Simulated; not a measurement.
# CaSnBi, r2SCAN: a self-consistent calculation at fixed positions

Program: an electronic-structure code (development build), plane waves with its own PAW datasets. The cell is a known structure type with other elements put in, then strained and with its atoms displaced. It was generated, and needn't be a real material.

## Input

Lengths are in Å, energies in eV and positions fractional. Keys for the starting density, mixing and convergence are left out.

```yaml
crystal:
  lattice:
    - [-0.006394, 3.560829, 3.552529]
    - [3.507548, -0.001221, 3.547357]
    - [3.501932, 3.550041, 0.004395]
  atoms:
    - { symbol: Ca, position: [0.96332, 0.999777, 0.031698] }
    - { symbol: Sn, position: [0.247815, 0.215395, 0.239794] }
    - { symbol: Bi, position: [0.493919, 0.579356, 0.497522] }
kpoints:
  mp_grid: { grid: [5, 5, 5], shift: [0.5, 0.5, 0.5] }
magnetization:
  spin_polarized: false
scf:
  occupations: { method: cold, width: 0.1253 }
  lower_state_search: "off"
hamiltonian:
  pseudopotentials: { kind: paw }
  xc: r2scan
basis:
  ecutwfc: 500
```

## Result

- Free energy: -20271.1967 eV per cell, -6757.0656 eV per atom (its zero depends on the PAW datasets)
- Energy extrapolated to zero smearing: -20271.1963 eV per cell
- Valence electrons: 39
- k-points at the start of the run: 63
- Spin: not polarised

Electrons near each atom are the smooth valence density's integral over a sphere (radii in Å: Ca 1.40, Sn 1.40, Bi 1.40). The spheres may overlap, only waves up to 11 Å⁻¹ are summed, and the values aren't ionic charges.

| Atom | Electrons |
|---|---|
| Ca 1 | 8.51 |
| Sn 2 | 12.50 |
| Bi 3 | 13.00 |

Long-wave Fourier components of the smooth valence density, as its integral over the cell times exp(-iG·r), in electrons:

| h k l | d, Å | Re | Im |
|---|---|---|---|
| 1 0 0 | 4.093 | -3.52 | -9.04 |
| 0 1 0 | 4.085 | 0.03 | -4.98 |
| 1 1 1 | 4.083 | -5.40 | 14.4 |
| 0 0 1 | 4.076 | -2.93 | -11.7 |
| 1 0 1 | 3.556 | 6.31 | -0.04 |
| 1 1 0 | 3.548 | 5.37 | -4.80 |
| 0 1 1 | 3.508 | 5.40 | -8.09 |
| 2 1 1 | 2.515 | 16.8 | 0.82 |
| 0 1 -1 | 2.508 | 17.0 | -1.10 |
| 1 -1 0 | 2.502 | 16.7 | 2.91 |
| 1 0 -1 | 2.495 | 17.4 | 1.77 |
| 1 2 1 | 2.494 | 14.3 | -1.56 |
| 1 1 2 | 2.493 | 16.7 | -0.99 |
| 2 0 1 | 2.145 | -1.61 | 6.20 |

This state isn't known to be the ground state.
